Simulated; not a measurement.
# H4I6O2K2, PBEsol: a self-consistent calculation at fixed positions

Program: an electronic-structure code (development build), plane waves with its own PAW datasets. The cell is strained, with displaced atoms. It was generated, and needn't be a real material.

## Input

Lengths are in Å, energies in eV and positions fractional. Keys for the starting density, mixing and convergence are left out.

```yaml
crystal:
  lattice:
    - [4.556313, 0.212007, -0.074023]
    - [0.46015, 9.945192, -0.005749]
    - [0.173102, 0.00954, 8.628629]
  atoms:
    - { symbol: H, position: [0.387718, 0.787852, 0.37274] }
    - { symbol: H, position: [0.884716, 0.208727, 0.872515] }
    - { symbol: H, position: [0.374293, 0.652174, 0.336499] }
    - { symbol: H, position: [0.876421, 0.351394, 0.838083] }
    - { symbol: I, position: [0.390297, 0.02897, 0.999614] }
    - { symbol: I, position: [0.888173, 0.968749, 0.502677] }
    - { symbol: O, position: [0.397888, 0.732456, 0.297016] }
    - { symbol: O, position: [0.895867, 0.265686, 0.787288] }
    - { symbol: I, position: [0.922981, 0.45605, 0.405309] }
    - { symbol: I, position: [0.424829, 0.547799, 0.906887] }
    - { symbol: K, position: [0.897013, 0.763264, 0.121234] }
    - { symbol: K, position: [0.398508, 0.236075, 0.624908] }
    - { symbol: I, position: [0.166626, 0.240279, 0.201791] }
    - { symbol: I, position: [0.662022, 0.758749, 0.701956] }
kpoints:
  mp_grid: { grid: [4, 2, 2], shift: [0.0, 0.5, 0.0] }
magnetization:
  spin_polarized: false
scf:
  occupations: { method: fermi_dirac }
  lower_state_search: "off"
hamiltonian:
  pseudopotentials: { kind: paw }
  xc: pbesol
basis:
  ecutwfc: 420
```

## Result

- Free energy: -48816.3263 eV per cell, -3486.8804 eV per atom (its zero depends on the PAW datasets)
- Energy extrapolated to zero smearing: -48816.3260 eV per cell
- Valence electrons: 136
- k-points at the start of the run: 8
- Spin: not polarised

Electrons near each atom are the smooth valence density's integral over a sphere (radii in Å: H 0.66, I 1.40, O 0.95, K 1.40). The spheres may overlap, only waves up to 11 Å⁻¹ are summed, and the values aren't ionic charges.

| Atom | Electrons |
|---|---|
| H 1 | 1.40 |
| H 2 | 1.14 |
| H 3 | 1.29 |
| H 4 | 1.07 |
| I 5 | 15.08 |
| I 6 | 15.05 |
| O 7 | 6.18 |
| O 8 | 6.03 |
| I 9 | 15.08 |
| I 10 | 15.05 |
| K 11 | 7.82 |
| K 12 | 7.83 |
| I 13 | 15.01 |
| I 14 | 14.96 |

Long-wave Fourier components of the smooth valence density, as its integral over the cell times exp(-iG·r), in electrons:

| h k l | d, Å | Re | Im |
|---|---|---|---|
| 0 1 0 | 9.913 | 2.18 | 0.62 |
| 0 0 1 | 8.630 | -0.11 | 0.40 |
| 0 1 1 | 6.513 | -9.27 | -0.84 |
| 0 1 -1 | 6.506 | 9.54 | -1.78 |
| 0 2 0 | 4.957 | -4.67 | -0.56 |
| 1 0 0 | 4.542 | -0.61 | 0.18 |
| 0 0 2 | 4.315 | 4.95 | 3.78 |
| 0 2 1 | 4.300 | 3.84 | -19.9 |
| 0 2 -1 | 4.296 | -3.60 | -19.5 |
| 1 1 0 | 4.282 | -21.5 | -15.8 |
| 1 0 1 | 4.026 | -39.4 | -45.4 |
| 1 0 -1 | 4.013 | -7.13 | -2.04 |
| 1 -1 0 | 3.992 | 20.3 | 15.1 |
| 0 1 2 | 3.958 | 14.5 | -24.0 |

This state isn't known to be the ground state.
